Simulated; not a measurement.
# Ti4N4Br4, a composed functional: a self-consistent calculation at fixed positions

Program: an electronic-structure code (development build), plane waves with its own PAW datasets. The cell is strained, with displaced atoms. It was generated, and needn't be a real material.

## Input

Lengths are in Å, energies in eV and positions fractional. Keys for the starting density, mixing and convergence are left out.

```yaml
crystal:
  lattice:
    - [4.005021, 0.024107, -0.001979]
    - [0.041118, 7.000624, -0.031922]
    - [-0.0042, -0.039709, 8.571859]
  atoms:
    - { symbol: Ti, position: [0.010884, 0.248271, 0.080853] }
    - { symbol: Ti, position: [0.005339, 0.749568, 0.075479] }
    - { symbol: Ti, position: [0.502774, 0.996205, 0.919435] }
    - { symbol: Ti, position: [0.513771, 0.495134, 0.92157] }
    - { symbol: "N", position: [0.994006, 0.998696, 0.955173] }
    - { symbol: "N", position: [0.003987, 0.494763, 0.950893] }
    - { symbol: "N", position: [0.494089, 0.248466, 0.047251] }
    - { symbol: "N", position: [0.494507, 0.744603, 0.048615] }
    - { symbol: Br, position: [0.987933, 0.006046, 0.328427] }
    - { symbol: Br, position: [0.001736, 0.517105, 0.335696] }
    - { symbol: Br, position: [0.492904, 0.255987, 0.667873] }
    - { symbol: Br, position: [0.501115, 0.75533, 0.666811] }
kpoints:
  mp_grid: { grid: [5, 3, 2], shift: [0.5, 0.5, 0.5] }
magnetization:
  spin_polarized: false
scf:
  occupations: { method: fermi_dirac, width: 0.0196 }
  lower_state_search: "off"
hamiltonian:
  pseudopotentials: { kind: paw }
  xc:
    exchange: { pbe: { weight: 1.0, kappa: 0.885, mu: 0.2799 } }
    correlation: pbesol
basis:
  ecutwfc: 420
```

## Result

- Free energy: -22950.8841 eV per cell, -1912.5737 eV per atom (its zero depends on the PAW datasets)
- Energy extrapolated to zero smearing: -22950.8841 eV per cell
- Valence electrons: 96
- k-points at the start of the run: 15
- Spin: not polarised

Electrons near each atom are the smooth valence density's integral over a sphere (radii in Å: Ti 1.40, N 1.02, Br 1.40). The spheres may overlap, only waves up to 11 Å⁻¹ are summed, and the values aren't ionic charges.

| Atom | Electrons |
|---|---|
| Ti 1 | 11.31 |
| Ti 2 | 11.33 |
| Ti 3 | 11.25 |
| Ti 4 | 11.33 |
| N 5 | 4.97 |
| N 6 | 4.96 |
| N 7 | 4.96 |
| N 8 | 4.96 |
| Br 9 | 6.03 |
| Br 10 | 6.01 |
| Br 11 | 6.02 |
| Br 12 | 6.02 |

Long-wave Fourier components of the smooth valence density, as the integral over the cell of the density times exp(-iG·r), in electrons:

| h k l | d, Å | Re | Im |
|---|---|---|---|
| 0 0 1 | 8.572 | 44.6 | 0.08 |
| 0 1 0 | 7.000 | -0.03 | 0.23 |
| 0 1 -1 | 5.446 | 0.00 | -0.08 |
| 0 1 1 | 5.397 | 0.29 | -0.41 |
| 0 0 2 | 4.286 | 24.2 | 0.05 |
| 1 0 0 | 4.005 | 0.01 | -0.12 |
| 0 1 -2 | 3.670 | -0.06 | 0.46 |
| 0 1 2 | 3.640 | -0.76 | 0.00 |
| 1 0 -1 | 3.630 | 0.68 | 23.8 |
| 1 0 1 | 3.627 | -0.45 | -24.2 |
| 0 2 0 | 3.500 | -0.10 | 0.10 |
| 1 1 0 | 3.494 | -0.29 | 0.23 |
| 1 -1 0 | 3.458 | 0.59 | -0.21 |
| 0 2 -1 | 3.251 | 1.94 | -6.55 |

This state isn't known to be the ground state.
